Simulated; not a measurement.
# Sr2V2P2F2, r2SCAN +U: a self-consistent calculation at fixed positions

Program: an electronic-structure code (development build), plane waves with its own PAW datasets. The cell is a known structure type with other elements put in, at an estimated volume. It was generated, and needn't be a real material.

## Input

Lengths are in Å, energies in eV and positions fractional. Keys for the starting density, mixing and convergence are left out.

```yaml
crystal:
  lattice:
    - [4.11851654, 0.0, 0.0]
    - [0.0, 4.11851654, 0.0]
    - [0.0, 0.0, 9.36584121]
  atoms:
    - { symbol: Sr, position: [0.25, 0.25, 0.33343], spin: 0.0 }
    - { symbol: Sr, position: [0.75, 0.75, 0.66657], spin: 0.0 }
    - { symbol: V, position: [0.25, 0.75, 0.0], spin: 2.0 }
    - { symbol: V, position: [0.75, 0.25, 0.0], spin: 2.0 }
    - { symbol: P, position: [0.75, 0.75, 0.1444], spin: 0.0 }
    - { symbol: P, position: [0.25, 0.25, 0.8556], spin: 0.0 }
    - { symbol: F, position: [0.25, 0.75, 0.5], spin: 0.0 }
    - { symbol: F, position: [0.75, 0.25, 0.5], spin: 0.0 }
kpoints:
  mp_grid: { grid: [5, 5, 2], shift: [0.5, 0.5, 0.5] }
magnetization:
  spin_polarized: true
scf:
  occupations: { method: fermi_dirac }
hamiltonian:
  pseudopotentials: { kind: paw }
  xc: r2scan
  hubbard:
    projectors: all-electron-ortho-atomic
    sites: [{ species: V, l: d, u_eff: 2.14 }]
basis:
  ecutwfc: 500
```

## Result

- Free energy: -16090.5018 eV per cell, -2011.3127 eV per atom (its zero depends on the PAW datasets)
- Energy extrapolated to zero smearing: -16090.4848 eV per cell
- Valence electrons: 70
- k-points at the start of the run: 25 (the crystal's symmetry wasn't imposed)
- Spin: collinear
- Total spin moment of the cell: about 6.0 μB

Electrons near each atom are the smooth valence density's integral over a sphere (radii in Å: Sr 1.40, V 1.40, P 1.39, F 0.96). The spheres may overlap, only waves up to 11 Å⁻¹ are summed, and the values aren't ionic charges. The spin moments are the program's own, from other spheres that don't overlap.

| Atom | Electrons | Spin moment, μB |
|---|---|---|
| Sr 1 | 7.96 | 0.01 |
| Sr 2 | 7.96 | 0.01 |
| V 3 | 12.24 | 2.46 |
| V 4 | 12.24 | 2.46 |
| P 5 | 4.74 | -0.17 |
| P 6 | 4.74 | -0.17 |
| F 7 | 6.73 | 0.00 |
| F 8 | 6.73 | 0.00 |

Long-wave Fourier components of the smooth valence density, as its integral over the cell times exp(-iG·r), in electrons:

| h k l | d, Å | Re | Im |
|---|---|---|---|
| 0 0 1 | 9.366 | 7.51 | 0.00 |
| 0 0 2 | 4.683 | 25.6 | 0.00 |
| 0 1 1 | 3.770 | -5.70 | 0.00 |
| 0 1 -1 | 3.770 | 5.70 | 0.00 |
| 1 0 1 | 3.770 | -5.70 | 0.00 |
| 1 0 -1 | 3.770 | 5.70 | 0.00 |
| 0 0 3 | 3.122 | 11.8 | 0.00 |
| 0 1 2 | 3.093 | 12.1 | 0.00 |
| 0 1 -2 | 3.093 | -12.1 | 0.00 |
| 1 0 2 | 3.093 | 12.1 | 0.00 |
| 1 0 -2 | 3.093 | -12.1 | 0.00 |
| 1 1 0 | 2.912 | 14.9 | 0.00 |
| 1 -1 0 | 2.912 | -14.9 | 0.00 |
| 1 1 1 | 2.781 | 7.53 | 0.00 |

This state isn't known to be the ground state.
